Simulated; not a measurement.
# Rb2F2, HSE06: a self-consistent calculation at fixed positions

Program: an electronic-structure code (development build), plane waves with its own PAW datasets. The cell is strained, with displaced atoms. It was generated, and needn't be a real material.

## Input

Lengths are in Å, energies in eV and positions fractional. Keys for the starting density, mixing and convergence are left out.

```yaml
crystal:
  lattice:
    - [-2.80115, 0.009379, 2.789172]
    - [2.724293, -0.021999, 2.712315]
    - [-0.031378, 5.586906, -0.01262]
  atoms:
    - { symbol: Rb, position: [0.998356, 0.001811, 0.970883] }
    - { symbol: Rb, position: [0.553566, 0.619328, 0.532424] }
    - { symbol: F, position: [0.998385, 0.937682, 0.474012] }
    - { symbol: F, position: [0.584137, 0.554066, 0.996207] }
kpoints:
  mp_grid: { grid: [3, 3, 2], shift: [0, 0, 0] }
magnetization:
  spin_polarized: false
scf:
  occupations: { method: fermi_dirac }
hamiltonian:
  pseudopotentials: { kind: paw }
  xc: hse06
basis:
  ecutwfc: 420
```

## Result

The hybrid ran on the mesh above. Its free energy and density were then corrected to a 5×5×3 mesh, by adding the change that a PBE run showed between the two meshes.

- Free energy: -8159.9344 eV per cell, -2039.9836 eV per atom (its zero depends on the PAW datasets)
- Valence electrons: 32
- k-points at the start of the run: 10
- Spin: not polarised

Electrons near each atom are the smooth valence density's integral over a sphere (radii in Å: Rb 1.40, F 0.96). The spheres may overlap, only waves up to 11 Å⁻¹ are summed, and the values aren't ionic charges.

| Atom | Electrons |
|---|---|
| Rb 1 | 7.53 |
| Rb 2 | 7.63 |
| F 3 | 6.78 |
| F 4 | 6.75 |

Long-wave Fourier components of the smooth valence density, as the integral over the cell of the density times exp(-iG·r), in electrons:

| h k l | d, Å | Re | Im |
|---|---|---|---|
| 0 0 1 | 5.587 | 0.11 | 1.70 |
| 1 0 0 | 3.953 | 1.16 | 5.11 |
| 0 1 0 | 3.844 | 1.29 | 8.11 |
| 1 0 1 | 3.234 | -2.40 | 0.34 |
| 1 0 -1 | 3.220 | -1.67 | 2.57 |
| 0 1 -1 | 3.184 | -2.74 | -2.46 |
| 0 1 1 | 3.150 | -3.38 | -4.13 |
| 0 0 2 | 2.793 | 17.6 | 1.84 |
| 1 -1 0 | 2.762 | 17.4 | -1.41 |
| 1 1 0 | 2.750 | 13.9 | -5.32 |
| 1 -1 1 | 2.487 | 0.04 | 0.27 |
| 1 1 -1 | 2.472 | -0.67 | -3.24 |
| 1 -1 -1 | 2.465 | 1.12 | -0.81 |
| 1 1 1 | 2.462 | 1.25 | -2.80 |

This state isn't known to be the ground state.
